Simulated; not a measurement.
# Re2N4F11, LDA: a self-consistent calculation at fixed positions

Program: an electronic-structure code (development build), plane waves with its own PAW datasets. The cell is a crystal's, with a point defect. It was generated, and needn't be a real material.

## Input

Lengths are in Å, energies in eV and positions fractional. Keys for the starting density, mixing and convergence are left out.

```yaml
crystal:
  lattice:
    - [2.935665, 5.254294, 0.028121]
    - [-2.968362, 5.298436, 4.658451]
    - [3.0601, -5.300872, 4.720116]
  atoms:
    - { symbol: Re, position: [0.997194, 0.002238, 0.998346] }
    - { symbol: Re, position: [0.997847, 0.497251, 0.492471] }
    - { symbol: "N", position: [0.654868, 0.688704, 0.013827] }
    - { symbol: "N", position: [0.668351, 0.189514, 0.521113] }
    - { symbol: "N", position: [0.333014, 0.813686, 0.484376] }
    - { symbol: "N", position: [0.329151, 0.31953, 0.978358] }
    - { symbol: F, position: [0.307099, 0.041157, 0.196464] }
    - { symbol: F, position: [0.314957, 0.538341, 0.695637] }
    - { symbol: F, position: [0.833543, 0.768396, 0.456298] }
    - { symbol: F, position: [0.848682, 0.272703, 0.962835] }
    - { symbol: F, position: [0.848733, 0.031368, 0.189604] }
    - { symbol: F, position: [0.84661, 0.541819, 0.695426] }
    - { symbol: F, position: [0.155884, 0.462882, 0.305733] }
    - { symbol: F, position: [0.156091, 0.965017, 0.802539] }
    - { symbol: F, position: [0.16088, 0.724503, 0.041158] }
    - { symbol: F, position: [0.68258, 0.461983, 0.300852] }
    - { symbol: F, position: [0.687911, 0.962061, 0.80424] }
kpoints:
  mp_grid: { grid: [4, 3, 3], shift: [0.5, 0.0, 0.0] }
magnetization:
  spin_polarized: false
scf:
  occupations: { method: cold, width: 0.0123 }
  lower_state_search: "off"
hamiltonian:
  pseudopotentials: { kind: paw }
  xc: lda
basis:
  ecutwfc: 420
```

## Result

- Free energy: -31399.8301 eV per cell, -1847.0488 eV per atom (its zero depends on the PAW datasets)
- Energy extrapolated to zero smearing: -31399.8300 eV per cell
- Valence electrons: 127
- k-points at the start of the run: 18
- Spin: not polarised

Electrons near each atom are the smooth valence density's integral over a sphere (radii in Å: Re 1.40, N 1.02, F 0.96). The spheres may overlap, only waves up to 11 Å⁻¹ are summed, and the values aren't ionic charges.

| Atom | Electrons |
|---|---|
| Re 1 | 13.88 |
| Re 2 | 13.65 |
| N 3 | 3.93 |
| N 4 | 3.95 |
| N 5 | 3.94 |
| N 6 | 3.94 |
| F 7 | 6.59 |
| F 8 | 6.56 |
| F 9 | 6.57 |
| F 10 | 6.60 |
| F 11 | 6.60 |
| F 12 | 6.56 |
| F 13 | 6.59 |
| F 14 | 6.57 |
| F 15 | 6.57 |
| F 16 | 6.58 |
| F 17 | 6.59 |

Long-wave Fourier components of the smooth valence density, as its integral over the cell times exp(-iG·r), in electrons:

| h k l | d, Å | Re | Im |
|---|---|---|---|
| 0 0 1 | 7.035 | 6.80 | -1.97 |
| 0 1 0 | 6.914 | -1.37 | 6.59 |
| 1 1 -1 | 5.277 | 30.3 | -5.24 |
| 0 1 -1 | 5.216 | 35.4 | -6.85 |
| 1 0 0 | 5.149 | 29.3 | 5.24 |
| 1 1 0 | 5.086 | 4.77 | 3.38 |
| 1 0 -1 | 5.042 | 5.22 | -3.86 |
| 0 1 1 | 4.689 | 24.8 | -5.54 |
| 1 1 -2 | 3.686 | 1.99 | 6.86 |
| 1 2 -1 | 3.668 | -6.30 | 2.79 |
| 1 0 1 | 3.615 | 2.29 | -6.20 |
| 1 -1 0 | 3.567 | -4.30 | -1.39 |
| 0 0 2 | 3.517 | 10.9 | 3.36 |
| 1 0 -2 | 3.505 | 21.7 | 2.61 |

This state isn't known to be the ground state.
